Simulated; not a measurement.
# Si6NaMnCs2, PBEsol: a self-consistent calculation at fixed positions

Program: an electronic-structure code (development build), plane waves with its own PAW datasets. The cell is a known structure type with other elements put in, at an estimated volume. It was generated, and needn't be a real material.

## Input

Lengths are in Å, energies in eV and positions fractional. Keys for the starting density, mixing and convergence are left out.

```yaml
crystal:
  lattice:
    - [0.0, 4.622845, 4.622845]
    - [4.622845, 0.0, 4.622845]
    - [4.622845, 4.622845, 0.0]
  atoms:
    - { symbol: Si, position: [0.785, 0.215, 0.215] }
    - { symbol: Si, position: [0.215, 0.785, 0.215] }
    - { symbol: Si, position: [0.215, 0.785, 0.785] }
    - { symbol: Si, position: [0.785, 0.215, 0.785] }
    - { symbol: Si, position: [0.215, 0.215, 0.785] }
    - { symbol: Si, position: [0.785, 0.785, 0.215] }
    - { symbol: Na, position: [0.5, 0.5, 0.5] }
    - { symbol: Mn, position: [0.0, 0.0, 0.0] }
    - { symbol: Cs, position: [0.25, 0.25, 0.25] }
    - { symbol: Cs, position: [0.75, 0.75, 0.75] }
kpoints:
  mp_grid: { grid: [4, 4, 4], shift: [0.0, 0.0, 0.0] }
magnetization:
  spin_polarized: false
scf:
  occupations: { method: fermi_dirac }
  lower_state_search: "off"
hamiltonian:
  pseudopotentials: { kind: paw }
  xc: pbesol
basis:
  ecutwfc: 420
```

## Result

- Free energy: -20236.3487 eV per cell, -2023.6349 eV per atom (its zero depends on the PAW datasets)
- Energy extrapolated to zero smearing: -20236.2828 eV per cell
- Valence electrons: 66
- k-points at the start of the run: 8
- Spin: not polarised

Electrons near each atom are the smooth valence density's integral over a sphere (radii in Å: Si 1.40, Na 1.40, Mn 1.40, Cs 1.40). The spheres may overlap, only waves up to 11 Å⁻¹ are summed, and the values aren't ionic charges.

| Atom | Electrons |
|---|---|
| Si 1 | 3.62 |
| Si 2 | 3.62 |
| Si 3 | 3.62 |
| Si 4 | 3.62 |
| Si 5 | 3.62 |
| Si 6 | 3.62 |
| Na 7 | 8.74 |
| Mn 8 | 17.04 |
| Cs 9 | 6.79 |
| Cs 10 | 6.79 |

Long-wave Fourier components of the smooth valence density, as its integral over the cell times exp(-iG·r), in electrons:

| h k l | d, Å | Re | Im |
|---|---|---|---|
| 0 0 1 | 5.338 | 8.74 | 0.00 |
| 0 1 0 | 5.338 | 8.74 | 0.00 |
| 1 0 0 | 5.338 | 8.74 | 0.00 |
| 1 1 1 | 5.338 | 8.74 | 0.00 |
| 0 1 1 | 4.623 | 14.8 | 0.00 |
| 1 0 1 | 4.623 | 14.8 | 0.00 |
| 1 1 0 | 4.623 | 14.8 | 0.00 |
| 1 2 1 | 3.269 | 23.0 | 0.00 |
| 2 1 1 | 3.269 | 23.0 | 0.00 |
| 0 1 -1 | 3.269 | 23.0 | 0.00 |
| 1 0 -1 | 3.269 | 23.0 | 0.00 |
| 1 1 2 | 3.269 | 23.0 | 0.00 |
| 1 -1 0 | 3.269 | 23.0 | 0.00 |
| 0 1 2 | 2.788 | 3.45 | 0.00 |

This state isn't known to be the ground state.
